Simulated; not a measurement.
# Sr2Hg4O8, a composed functional: a self-consistent calculation at fixed positions

Program: an electronic-structure code (development build), plane waves with its own PAW datasets. The cell is a known structure type with other elements put in, then strained and with its atoms displaced. It was generated, and needn't be a real material.

## Input

Lengths are in Å, energies in eV and positions fractional. Keys for the starting density, mixing and convergence are left out.

```yaml
crystal:
  lattice:
    - [2.80814, 4.794149, -0.070159]
    - [-2.74685, 4.758763, -0.079514]
    - [0.015754, -0.145516, 9.387074]
  atoms:
    - { symbol: Sr, position: [0.995952, 0.001516, 0.252842] }
    - { symbol: Sr, position: [0.019476, 0.992398, 0.752941] }
    - { symbol: Hg, position: [0.337247, 0.330168, 0.054332] }
    - { symbol: Hg, position: [0.664601, 0.66164, 0.547787] }
    - { symbol: Hg, position: [0.331781, 0.334967, 0.450092] }
    - { symbol: Hg, position: [0.67624, 0.662798, 0.94904] }
    - { symbol: O, position: [0.336167, 0.328517, 0.24365] }
    - { symbol: O, position: [0.67565, 0.657849, 0.747271] }
    - { symbol: O, position: [0.348939, 0.65027, 0.013436] }
    - { symbol: O, position: [0.340678, 0.998508, 0.512357] }
    - { symbol: O, position: [0.007461, 0.320551, 0.003007] }
    - { symbol: O, position: [0.667411, 0.343856, 0.486065] }
    - { symbol: O, position: [0.638022, 0.006681, 0.991336] }
    - { symbol: O, position: [0.995933, 0.681463, 0.51177] }
kpoints:
  mp_grid: { grid: [4, 4, 2], shift: [0.5, 0.0, 0.5] }
magnetization:
  spin_polarized: false
scf:
  occupations: { method: fermi_dirac, width: 0.1133 }
  lower_state_search: "off"
hamiltonian:
  pseudopotentials: { kind: paw }
  xc: { exchange: r2scan, correlation: pbe }
basis:
  ecutwfc: 500
```

## Result

- Free energy: -66939.2908 eV per cell, -4781.3779 eV per atom (its zero depends on the PAW datasets)
- Energy extrapolated to zero smearing: -66939.1223 eV per cell
- Valence electrons: 148
- k-points at the start of the run: 16
- Spin: not polarised

Electrons near each atom are the smooth valence density's integral over a sphere (radii in Å: Sr 1.40, Hg 1.40, O 0.95). The spheres may overlap, only waves up to 11 Å⁻¹ are summed, and the values aren't ionic charges.

| Atom | Electrons |
|---|---|
| Sr 1 | 7.84 |
| Sr 2 | 7.85 |
| Hg 3 | 20.14 |
| Hg 4 | 19.89 |
| Hg 5 | 19.47 |
| Hg 6 | 19.69 |
| O 7 | 5.90 |
| O 8 | 5.84 |
| O 9 | 5.82 |
| O 10 | 5.82 |
| O 11 | 5.79 |
| O 12 | 5.87 |
| O 13 | 5.92 |
| O 14 | 5.75 |

Long-wave Fourier components of the smooth valence density, as its integral over the cell times exp(-iG·r), in electrons:

| h k l | d, Å | Re | Im |
|---|---|---|---|
| 0 0 1 | 9.384 | -0.16 | -0.51 |
| 1 0 0 | 4.828 | -25.0 | -0.27 |
| 0 1 0 | 4.775 | -24.9 | -0.77 |
| 1 1 0 | 4.774 | -24.3 | -1.08 |
| 0 0 2 | 4.692 | 60.1 | -1.51 |
| 1 0 -1 | 4.316 | 24.8 | -1.43 |
| 1 1 -1 | 4.310 | -27.8 | 1.53 |
| 0 1 -1 | 4.288 | 27.1 | -2.25 |
| 1 0 1 | 4.272 | -25.6 | 1.04 |
| 0 1 1 | 4.224 | -26.3 | -0.84 |
| 1 1 1 | 4.203 | 24.6 | -0.83 |
| 1 1 -2 | 3.400 | -27.7 | -1.29 |
| 1 0 -2 | 3.386 | -24.5 | 0.22 |
| 0 1 -2 | 3.378 | -28.1 | -0.82 |

This state isn't known to be the ground state.
